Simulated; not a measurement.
# Si4Ta3NbIr4, PBE: a self-consistent calculation at fixed positions

Program: an electronic-structure code (development build), plane waves with its own PAW datasets. The cell is a crystal's, with a point defect. It was generated, and needn't be a real material.

## Input

Lengths are in Å, energies in eV and positions fractional. Keys for the starting density, mixing and convergence are left out.

```yaml
crystal:
  lattice:
    - [6.613645, -0.049467, -0.000353]
    - [-0.029357, 3.930137, -0.053761]
    - [-0.000402, -0.103179, 7.177625]
  atoms:
    - { symbol: Si, position: [0.725377, 0.21878, 0.354511] }
    - { symbol: Si, position: [0.74197, 0.767617, 0.861708] }
    - { symbol: Si, position: [0.261091, 0.316261, 0.117034] }
    - { symbol: Si, position: [0.28933, 0.724772, 0.59091] }
    - { symbol: Ta, position: [0.965316, 0.23576, 0.66144] }
    - { symbol: Nb, position: [0.534211, 0.776131, 0.194609] }
    - { symbol: Ta, position: [0.441702, 0.245656, 0.821517] }
    - { symbol: Ta, position: [0.038391, 0.749061, 0.317875] }
    - { symbol: Ir, position: [0.352458, 0.22555, 0.401672] }
    - { symbol: Ir, position: [0.144563, 0.798688, 0.934132] }
    - { symbol: Ir, position: [0.857689, 0.291871, 0.038439] }
    - { symbol: Ir, position: [0.663782, 0.719562, 0.557352] }
kpoints:
  mp_grid: { grid: [3, 5, 3], shift: [0.0, 0.5, 0.0] }
magnetization:
  spin_polarized: false
scf:
  occupations: { method: fermi_dirac }
  lower_state_search: "off"
hamiltonian:
  pseudopotentials: { kind: paw }
  xc: pbe
basis:
  ecutwfc: 420
```

## Result

- Free energy: -84640.2882 eV per cell, -7053.3573 eV per atom (its zero depends on the PAW datasets)
- Energy extrapolated to zero smearing: -84640.1832 eV per cell
- Valence electrons: 136
- k-points at the start of the run: 23
- Spin: not polarised

Electrons near each atom are the smooth valence density's integral over a sphere (radii in Å: Si 1.40, Ta 1.40, Nb 1.40, Ir 1.40). The spheres may overlap, only waves up to 11 Å⁻¹ are summed, and the values aren't ionic charges.

| Atom | Electrons |
|---|---|
| Si 1 | 4.12 |
| Si 2 | 4.08 |
| Si 3 | 4.40 |
| Si 4 | 3.98 |
| Ta 5 | 11.04 |
| Nb 6 | 11.52 |
| Ta 7 | 11.15 |
| Ta 8 | 11.13 |
| Ir 9 | 16.53 |
| Ir 10 | 16.14 |
| Ir 11 | 16.17 |
| Ir 12 | 16.36 |

Long-wave Fourier components of the smooth valence density, as its integral over the cell times exp(-iG·r), in electrons:

| h k l | d, Å | Re | Im |
|---|---|---|---|
| 0 0 1 | 7.176 | 0.07 | -2.73 |
| 1 0 0 | 6.613 | 0.63 | -1.05 |
| 1 0 -1 | 4.864 | 16.3 | -6.21 |
| 1 0 1 | 4.862 | 10.9 | 1.71 |
| 0 1 0 | 3.929 | 1.92 | 0.04 |
| 0 0 2 | 3.588 | 11.1 | 6.40 |
| 0 1 -1 | 3.487 | -5.32 | -2.40 |
| 0 1 1 | 3.406 | 6.58 | -2.17 |
| 1 -1 0 | 3.400 | 1.85 | -6.68 |
| 1 1 0 | 3.356 | -2.73 | -6.17 |
| 2 0 0 | 3.307 | 6.61 | 2.66 |
| 1 0 -2 | 3.154 | -18.5 | 7.37 |
| 1 0 2 | 3.153 | 30.4 | 3.15 |
| 1 -1 1 | 3.102 | -24.4 | -0.10 |

This state isn't known to be the ground state.
